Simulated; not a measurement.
# Te4Cu2Al2Ni, PBE: a self-consistent calculation at fixed positions

Program: an electronic-structure code (development build), plane waves with its own PAW datasets. The cell is a crystal's, with a point defect. It was generated, and needn't be a real material.

## Input

Lengths are in Å, energies in eV and positions fractional. Keys for the starting density, mixing and convergence are left out.

```yaml
crystal:
  lattice:
    - [-0.106484, 6.261071, 0.02065]
    - [6.321891, -0.106484, 0.032631]
    - [3.075476, 3.056899, -6.07086]
  atoms:
    - { symbol: Te, position: [0.413282, 0.39261, 0.728764] }
    - { symbol: Te, position: [0.60673, 0.112588, 0.262344] }
    - { symbol: Te, position: [0.823126, 0.836647, 0.785736] }
    - { symbol: Te, position: [0.124181, 0.582503, 0.2565] }
    - { symbol: Cu, position: [0.943014, 0.958189, 0.019152] }
    - { symbol: Cu, position: [0.747053, 0.257945, 0.473797] }
    - { symbol: Al, position: [0.534057, 0.489901, 0.938163] }
    - { symbol: Al, position: [0.267457, 0.727954, 0.494104] }
    - { symbol: Ni, position: [0.610509, 0.615886, 0.314465] }
kpoints:
  mp_grid: { grid: [3, 3, 3], shift: [0.5, 0.5, 0.5] }
magnetization:
  spin_polarized: false
scf:
  occupations: { method: fermi_dirac }
  lower_state_search: "off"
hamiltonian:
  pseudopotentials: { kind: paw }
  xc: pbe
basis:
  ecutwfc: 420
```

## Result

- Free energy: -48083.8833 eV per cell, -5342.6537 eV per atom (its zero depends on the PAW datasets)
- Energy extrapolated to zero smearing: -48083.8560 eV per cell
- Valence electrons: 126
- k-points at the start of the run: 14
- Spin: not polarised

Electrons near each atom are the smooth valence density's integral over a sphere (radii in Å: Te 1.40, Cu 1.40, Al 1.40, Ni 1.38). The spheres may overlap, only waves up to 11 Å⁻¹ are summed, and the values aren't ionic charges.

| Atom | Electrons |
|---|---|
| Te 1 | 14.40 |
| Te 2 | 14.20 |
| Te 3 | 14.25 |
| Te 4 | 14.12 |
| Cu 5 | 18.37 |
| Cu 6 | 18.57 |
| Al 7 | 2.44 |
| Al 8 | 2.10 |
| Ni 9 | 17.58 |

Long-wave Fourier components of the smooth valence density, as its integral over the cell times exp(-iG·r), in electrons:

| h k l | d, Å | Re | Im |
|---|---|---|---|
| 0 0 1 | 6.097 | -7.04 | -20.2 |
| 0 1 0 | 5.635 | -3.42 | 0.86 |
| 0 1 1 | 5.586 | 26.6 | 26.2 |
| 1 0 0 | 5.583 | -5.13 | 36.6 |
| 1 0 1 | 5.552 | 30.4 | -5.37 |
| 1 -1 0 | 4.524 | 16.0 | 3.19 |
| 1 1 1 | 4.373 | -16.5 | 12.7 |
| 1 -1 1 | 3.638 | 32.5 | 32.3 |
| 1 -1 -1 | 3.628 | 25.4 | -27.9 |
| 1 1 0 | 3.574 | 25.1 | 34.0 |
| 1 1 2 | 3.533 | 42.5 | -20.0 |
| 0 1 -1 | 3.435 | 18.3 | 11.5 |
| 1 0 -1 | 3.420 | 14.0 | -14.6 |
| 0 1 2 | 3.402 | 18.5 | -24.0 |

This state isn't known to be the ground state.
